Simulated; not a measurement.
# Ti2Ge4, PBE: a self-consistent calculation at fixed positions

Program: an electronic-structure code (development build), plane waves with its own PAW datasets. The cell is disordered. It was generated, and needn't be a real material.

## Input

Lengths are in Å, energies in eV and positions fractional. Keys for the starting density, mixing and convergence are left out.

```yaml
crystal:
  lattice:
    - [4.838944, 0.368942, 0.474436]
    - [0.003349, 5.341828, -0.072172]
    - [0.026827, -0.385299, 3.836103]
  atoms:
    - { symbol: Ti, position: [0.509475, 0.73854, 0.25608] }
    - { symbol: Ti, position: [0.09721, 0.145399, 0.416329] }
    - { symbol: Ge, position: [0.061589, 0.473696, 0.982518] }
    - { symbol: Ge, position: [0.864003, 0.82165, 0.7482] }
    - { symbol: Ge, position: [0.590958, 0.19791, 0.13299] }
    - { symbol: Ge, position: [0.657983, 0.433392, 0.674189] }
kpoints:
  mp_grid: { grid: [4, 4, 5], shift: [0.5, 0.0, 0.5] }
magnetization:
  spin_polarized: false
scf:
  occupations: { method: fermi_dirac }
  lower_state_search: "off"
hamiltonian:
  pseudopotentials: { kind: paw }
  xc: pbe
basis:
  ecutwfc: 420
```

## Result

- Free energy: -22177.0268 eV per cell, -3696.1711 eV per atom (its zero depends on the PAW datasets)
- Energy extrapolated to zero smearing: -22176.9456 eV per cell
- Valence electrons: 80
- k-points at the start of the run: 40
- Spin: not polarised

Electrons near each atom are the smooth valence density's integral over a sphere (radii in Å: Ti 1.40, Ge 1.40). The spheres may overlap, only waves up to 11 Å⁻¹ are summed, and the values aren't ionic charges.

| Atom | Electrons |
|---|---|
| Ti 1 | 11.04 |
| Ti 2 | 11.08 |
| Ge 3 | 13.27 |
| Ge 4 | 13.34 |
| Ge 5 | 13.40 |
| Ge 6 | 13.66 |

Long-wave Fourier components of the smooth valence density, as its integral over the cell times exp(-iG·r), in electrons:

| h k l | d, Å | Re | Im |
|---|---|---|---|
| 0 1 0 | 5.288 | -8.52 | -5.47 |
| 1 0 0 | 4.835 | 0.61 | 15.9 |
| 0 0 1 | 3.809 | 5.22 | 0.75 |
| 1 1 0 | 3.733 | -2.67 | -0.12 |
| 1 -1 0 | 3.423 | 3.43 | -3.60 |
| 0 1 -1 | 3.286 | 0.08 | 7.96 |
| 1 0 1 | 3.159 | -11.4 | 13.1 |
| 0 1 1 | 2.927 | -14.5 | -9.86 |
| 1 0 -1 | 2.849 | 12.4 | -13.0 |
| 1 -1 1 | 2.766 | -5.58 | 13.7 |
| 1 1 -1 | 2.672 | -3.48 | 15.5 |
| 1 1 1 | 2.661 | -18.6 | 16.4 |
| 0 2 0 | 2.644 | -6.30 | 3.89 |
| 2 0 0 | 2.418 | 13.0 | -19.3 |

This state isn't known to be the ground state.
